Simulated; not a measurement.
# Mn4S2, r2SCAN: a self-consistent calculation at fixed positions

Program: an electronic-structure code (development build), plane waves with its own PAW datasets. The cell is a known structure type with other elements put in, at an estimated volume. It was generated, and needn't be a real material.

## Input

Lengths are in Å, energies in eV and positions fractional. Keys for the starting density, mixing and convergence are left out.

```yaml
crystal:
  lattice:
    - [3.891956, 0.0, 0.0]
    - [0.0, 6.356861, 0.0]
    - [-1.297031, 0.0, 7.339534]
  atoms:
    - { symbol: Mn, position: [0.5, 0.0, 0.5] }
    - { symbol: Mn, position: [0.5, 0.5, 0.5] }
    - { symbol: S, position: [0.25, 0.25, 0.25] }
    - { symbol: S, position: [0.75, 0.75, 0.75] }
    - { symbol: Mn, position: [0.875, 0.375, 0.875] }
    - { symbol: Mn, position: [0.125, 0.875, 0.125] }
kpoints:
  mp_grid: { grid: [5, 3, 3], shift: [0.5, 0.0, 0.0] }
magnetization:
  spin_polarized: false
scf:
  occupations: { method: fermi_dirac }
  lower_state_search: "off"
hamiltonian:
  pseudopotentials: { kind: paw }
  xc: r2scan
basis:
  ecutwfc: 500
```

## Result

- Free energy: -17409.8396 eV per cell, -2901.6399 eV per atom (its zero depends on the PAW datasets)
- Energy extrapolated to zero smearing: -17409.5363 eV per cell
- Valence electrons: 72
- k-points at the start of the run: 16
- Spin: not polarised

Electrons near each atom are the smooth valence density's integral over a sphere (radii in Å: Mn 1.40, S 1.32). The spheres may overlap, only waves up to 11 Å⁻¹ are summed, and the values aren't ionic charges.

| Atom | Electrons |
|---|---|
| Mn 1 | 13.84 |
| Mn 2 | 13.84 |
| S 3 | 5.16 |
| S 4 | 5.16 |
| Mn 5 | 13.70 |
| Mn 6 | 13.70 |

Long-wave Fourier components of the smooth valence density, as its integral over the cell times exp(-iG·r), in electrons:

| h k l | d, Å | Re | Im |
|---|---|---|---|
| 0 0 1 | 7.340 | -8.26 | 0.00 |
| 0 1 1 | 4.805 | 3.90 | -12.8 |
| 0 1 -1 | 4.805 | -3.90 | 12.8 |
| 1 0 0 | 3.833 | -6.98 | 0.00 |
| 0 0 2 | 3.670 | 15.7 | 0.00 |
| 1 0 -1 | 3.669 | 52.7 | 0.00 |
| 1 1 0 | 3.282 | 4.97 | -11.0 |
| 1 -1 0 | 3.282 | -4.97 | -11.0 |
| 0 2 0 | 3.178 | 15.6 | 21.4 |
| 0 1 2 | 3.178 | 15.0 | -15.0 |
| 0 1 -2 | 3.178 | -15.0 | 15.0 |
| 1 0 1 | 3.178 | 15.6 | 0.00 |
| 0 2 1 | 2.917 | -20.1 | 14.2 |
| 0 2 -1 | 2.917 | -20.1 | 14.2 |

This state isn't known to be the ground state.
